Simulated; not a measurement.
# PdCoO2, LDA +U: a self-consistent calculation at fixed positions

Program: an electronic-structure code (development build), plane waves with its own PAW datasets. The cell is strained, with displaced atoms. It was generated, and needn't be a real material.

## Input

Lengths are in Å, energies in eV and positions fractional. Keys for the starting density, mixing and convergence are left out.

```yaml
crystal:
  lattice:
    - [1.374612, 2.389068, -0.033901]
    - [-1.402184, 2.404986, -0.01173]
    - [-0.037255, -1.653208, 5.781881]
  atoms:
    - { symbol: Pd, position: [0.018078, 0.982424, 0.981812] }
    - { symbol: Co, position: [0.507082, 0.46226, 0.507125] }
    - { symbol: O, position: [0.214539, 0.017595, 0.341353] }
    - { symbol: O, position: [0.930441, 0.877253, 0.694492] }
kpoints:
  mp_grid: { grid: [7, 7, 3], shift: [0.5, 0.5, 0.0] }
magnetization:
  spin_polarized: true
  magnetic_field: 150.08
scf:
  occupations: { method: gaussian, width: 0.0211 }
hamiltonian:
  pseudopotentials: { kind: paw }
  xc: lda
  hubbard:
    projectors: all-electron-ortho-atomic
    sites: [{ species: Co, l: d, u_eff: 4.6 }]
basis:
  ecutwfc: 420
```

## Result

- Free energy: -13012.3093 eV per cell, -3253.0773 eV per atom (its zero depends on the PAW datasets)
- Energy extrapolated to zero smearing: -13012.3093 eV per cell
- Valence electrons: 47
- k-points at the start of the run: 74
- Spin: collinear, with every site's spin moment under 0.01 μB

Electrons near each atom are the smooth valence density's integral over a sphere (radii in Å: Pd 1.40, Co 1.39, O 0.95). The spheres may overlap, only waves up to 11 Å⁻¹ are summed, and the values aren't ionic charges.

| Atom | Electrons |
|---|---|
| Pd 1 | 18.19 |
| Co 2 | 18.36 |
| O 3 | 5.77 |
| O 4 | 5.98 |

Eigenvalues of the Hubbard occupation matrices (spin up; spin down):

- Co 2 3d: 0.38 0.39 0.98 0.99 0.99; 0.38 0.38 0.98 0.99 0.99

Long-wave Fourier components of the smooth valence density, as its integral over the cell times exp(-iG·r), in electrons:

| h k l | d, Å | Re | Im |
|---|---|---|---|
| 0 0 1 | 5.765 | -4.60 | 3.01 |
| 0 0 2 | 2.883 | 18.2 | 2.62 |
| 0 1 0 | 2.393 | 4.82 | 0.60 |
| 1 1 -1 | 2.380 | 4.08 | -3.72 |
| 1 0 0 | 2.360 | 2.30 | -2.55 |
| 0 1 -1 | 2.323 | 19.1 | 2.89 |
| 1 0 -1 | 2.318 | 22.2 | -3.03 |
| 1 1 0 | 2.298 | 20.9 | 1.81 |
| 1 1 -2 | 2.113 | 11.5 | 0.37 |
| 0 1 1 | 2.112 | 12.7 | 2.62 |
| 1 0 1 | 2.071 | 12.4 | 2.46 |
| 1 0 -2 | 1.988 | -8.38 | -1.58 |
| 0 1 -2 | 1.976 | -6.17 | -6.66 |
| 1 1 1 | 1.952 | -7.69 | 0.76 |

This state isn't known to be the ground state.
